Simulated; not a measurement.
# V2O2, LDA +U: a self-consistent calculation at fixed positions

Program: an electronic-structure code (development build), plane waves with its own PAW datasets. The cell is a known structure type with other elements put in, at an estimated volume. It was generated, and needn't be a real material.

## Input

Lengths are in Å, energies in eV and positions fractional. Keys for the starting density, mixing and convergence are left out.

```yaml
crystal:
  lattice:
    - [2.23179591, 2.23179591, 0.0]
    - [-2.23179591, 2.23179591, 0.0]
    - [0.0, 0.0, 4.46359182]
  atoms:
    - { symbol: V, position: [0.0, 0.0, 0.0], spin: 3.0 }
    - { symbol: V, position: [0.5, 0.5, 0.5], spin: -3.0 }
    - { symbol: O, position: [0.0, 0.0, 0.5] }
    - { symbol: O, position: [0.5, 0.5, 0.0] }
kpoints:
  mp_grid: { grid: [6, 6, 4], shift: [0.5, 0.5, 0.5] }
magnetization:
  spin_polarized: true
scf:
  occupations: { method: gaussian, width: 0.0538 }
hamiltonian:
  pseudopotentials: { kind: paw }
  xc: lda
  hubbard:
    projectors: all-electron-ortho-atomic
    sites: [{ species: V, l: d, u_eff: 5.67 }]
basis:
  ecutwfc: 420
```

## Result

- Free energy: -6827.7111 eV per cell, -1706.9278 eV per atom (its zero depends on the PAW datasets)
- Energy extrapolated to zero smearing: -6827.7111 eV per cell
- Valence electrons: 38
- k-points at the start of the run: 12
- Spin: collinear
- Total spin moment of the cell: about 0.0 μB

Electrons near each atom are the smooth valence density's integral over a sphere (radii in Å: V 1.40, O 0.95). The spheres may overlap, only waves up to 11 Å⁻¹ are summed, and the values aren't ionic charges. The spin moments are the program's own, from other spheres that don't overlap.

| Atom | Electrons | Spin moment, μB |
|---|---|---|
| V 1 | 12.08 | 2.33 |
| V 2 | 12.08 | -2.33 |
| O 3 | 5.70 | -0.01 |
| O 4 | 5.70 | 0.01 |

Long-wave Fourier components of the smooth valence density, as its integral over the cell times exp(-iG·r), in electrons:

| h k l | d, Å | Re | Im |
|---|---|---|---|
| 0 1 1 | 2.577 | 6.90 | 0.00 |
| 0 1 -1 | 2.577 | 6.90 | 0.00 |
| 1 0 1 | 2.577 | 6.90 | 0.00 |
| 1 0 -1 | 2.577 | 6.90 | 0.00 |
| 1 -1 0 | 2.232 | 20.0 | 0.00 |
| 0 0 2 | 2.232 | 20.0 | 0.00 |
| 1 1 0 | 2.232 | 20.0 | 0.00 |
| 1 -1 2 | 1.578 | 12.3 | 0.00 |
| 1 -1 -2 | 1.578 | 12.3 | 0.00 |
| 2 0 0 | 1.578 | 12.3 | 0.00 |
| 0 2 0 | 1.578 | 12.3 | 0.00 |
| 1 1 2 | 1.578 | 12.3 | 0.00 |
| 1 1 -2 | 1.578 | 12.3 | 0.00 |
| 2 -1 1 | 1.346 | 3.33 | 0.00 |

This state isn't known to be the ground state.
